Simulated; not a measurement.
# NiSb2B2, a composed functional: a self-consistent calculation at fixed positions

Program: an electronic-structure code (development build), plane waves with its own PAW datasets. The cell is a known structure type with other elements put in, then strained and with its atoms displaced. It was generated, and needn't be a real material.

## Input

Lengths are in Å, energies in eV and positions fractional. Keys for the starting density, mixing and convergence are left out.

```yaml
crystal:
  lattice:
    - [-0.004621, 0.002199, 3.547759]
    - [3.91862, -2.531422, 1.767169]
    - [3.932539, 2.54587, -1.777443]
  atoms:
    - { symbol: Ni, position: [0.001938, 0.990177, 0.001411], spin: 2.0 }
    - { symbol: Sb, position: [0.488264, 0.710764, 0.702926] }
    - { symbol: Sb, position: [0.495868, 0.305651, 0.301143] }
    - { symbol: B, position: [0.809018, 0.696972, 0.29454] }
    - { symbol: B, position: [0.185903, 0.306284, 0.693465] }
kpoints:
  mp_grid: { grid: [6, 4, 4], shift: [0, 0, 0] }
magnetization:
  spin_polarized: true
scf:
  occupations: { method: cold, width: 0.0187 }
hamiltonian:
  pseudopotentials: { kind: paw }
  xc: { preset: r2scan0, exx: 0.177 }
basis:
  ecutwfc: 500
```

## Result

- Free energy: -19148.8382 eV per cell, -3829.7676 eV per atom (its zero depends on the PAW datasets)
- Energy extrapolated to zero smearing: -19148.8382 eV per cell
- Valence electrons: 54
- k-points at the start of the run: 52
- Spin: collinear
- Total spin moment of the cell: about 0.3 μB

Electrons near each atom are the smooth valence density's integral over a sphere (radii in Å: Ni 1.38, Sb 1.40, B 1.15). The spheres may overlap, only waves up to 11 Å⁻¹ are summed, and the values aren't ionic charges. The spin moments are the program's own, from other spheres that don't overlap.

| Atom | Electrons | Spin moment, μB |
|---|---|---|
| Ni 1 | 17.66 | 0.62 |
| Sb 2 | 13.12 | -0.02 |
| Sb 3 | 13.14 | -0.01 |
| B 4 | 2.67 | -0.06 |
| B 5 | 2.64 | -0.06 |

Long-wave Fourier components of the smooth valence density, as its integral over the cell times exp(-iG·r), in electrons:

| h k l | d, Å | Re | Im |
|---|---|---|---|
| 0 0 1 | 4.272 | 7.54 | -0.10 |
| 0 1 0 | 4.258 | 7.65 | 1.32 |
| 0 1 1 | 3.925 | 1.44 | 2.03 |
| 1 0 -1 | 3.236 | 16.4 | 0.34 |
| 1 1 0 | 3.230 | 17.0 | 0.68 |
| 1 0 0 | 2.910 | -2.77 | -1.01 |
| 1 1 -1 | 2.907 | -3.10 | 0.58 |
| 0 1 -1 | 2.540 | 26.1 | 0.38 |
| 1 0 -2 | 2.341 | 23.8 | 0.90 |
| 1 -1 -1 | 2.338 | 24.1 | 0.53 |
| 1 1 1 | 2.338 | 23.7 | 0.36 |
| 1 2 0 | 2.331 | 23.5 | 0.73 |
| 0 1 2 | 2.330 | 22.4 | -0.36 |
| 0 2 1 | 2.323 | 22.0 | 0.10 |

This state isn't known to be the ground state.
